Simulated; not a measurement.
# CoBr2O2H4, LDA with spin-orbit coupling: a self-consistent calculation at fixed positions

Program: an electronic-structure code (development build), plane waves with its own PAW datasets. The cell is a known structure type with other elements put in, at an estimated volume. It was generated, and needn't be a real material.

## Input

Lengths are in Å, energies in eV and positions fractional. Keys for the starting density, mixing and convergence are left out.

```yaml
crystal:
  lattice:
    - [3.690645, 4.351714, 0.0]
    - [3.690645, -4.351714, 0.0]
    - [0.482756, 0.0, -3.618071]
  atoms:
    - { symbol: Co, position: [0.0, 0.0, 0.0] }
    - { symbol: Br, position: [0.2385, 0.2385, 0.4384] }
    - { symbol: Br, position: [0.7615, 0.7615, 0.5616] }
    - { symbol: O, position: [0.2396, 0.7604, 0.0] }
    - { symbol: O, position: [0.7604, 0.2396, 0.0] }
    - { symbol: H, position: [0.399, 0.781, 0.861] }
    - { symbol: H, position: [0.219, 0.601, 0.139] }
    - { symbol: H, position: [0.601, 0.219, 0.139] }
    - { symbol: H, position: [0.781, 0.399, 0.861] }
kpoints:
  mp_grid: { grid: [3, 3, 5], shift: [0.5, 0.5, 0.0] }
magnetization:
  noncollinear: true
  spin_orbit: true
scf:
  occupations: { method: methfessel_paxton, width: 0.1021 }
hamiltonian:
  pseudopotentials: { kind: paw_fr }
  xc: lda
basis:
  ecutwfc: 420
```

## Result

- Free energy: -11625.3346 eV per cell, -1291.7038 eV per atom (its zero depends on the PAW datasets)
- Energy extrapolated to zero smearing: -11625.3357 eV per cell
- Valence electrons: 47
- k-points at the start of the run: 16
- Spin: spinor wavefunctions, with every site's spin moment under 0.01 μB

Electrons near each atom are the smooth valence density's integral over a sphere (radii in Å: Co 1.39, Br 1.40, O 0.95, H 0.66). The spheres may overlap, only waves up to 11 Å⁻¹ are summed, and the values aren't ionic charges.

| Atom | Electrons |
|---|---|
| Co 1 | 16.47 |
| Br 2 | 6.08 |
| Br 3 | 6.08 |
| O 4 | 5.95 |
| O 5 | 5.95 |
| H 6 | 0.99 |
| H 7 | 0.99 |
| H 8 | 0.99 |
| H 9 | 0.99 |

Long-wave Fourier components of the smooth valence density, as its integral over the cell times exp(-iG·r), in electrons:

| h k l | d, Å | Re | Im |
|---|---|---|---|
| 0 1 0 | 5.601 | 15.9 | 0.00 |
| 1 0 0 | 5.601 | 15.9 | 0.00 |
| 1 -1 0 | 4.352 | 11.1 | 0.00 |
| 1 1 0 | 3.658 | 17.0 | 0.00 |
| 0 0 1 | 3.618 | 17.9 | 0.00 |
| 0 1 1 | 3.190 | 9.95 | 0.00 |
| 1 0 1 | 3.190 | 9.95 | 0.00 |
| 0 1 -1 | 2.908 | 14.5 | 0.00 |
| 1 0 -1 | 2.908 | 14.5 | 0.00 |
| 0 2 0 | 2.800 | -1.91 | 0.00 |
| 2 0 0 | 2.800 | -1.91 | 0.00 |
| 1 -1 1 | 2.782 | -1.73 | 0.00 |
| 1 -1 -1 | 2.782 | -1.73 | 0.00 |
| 1 1 1 | 2.761 | 26.1 | 0.00 |

A later search on this cell and these settings reached a lower state, so the state above isn't the ground state.
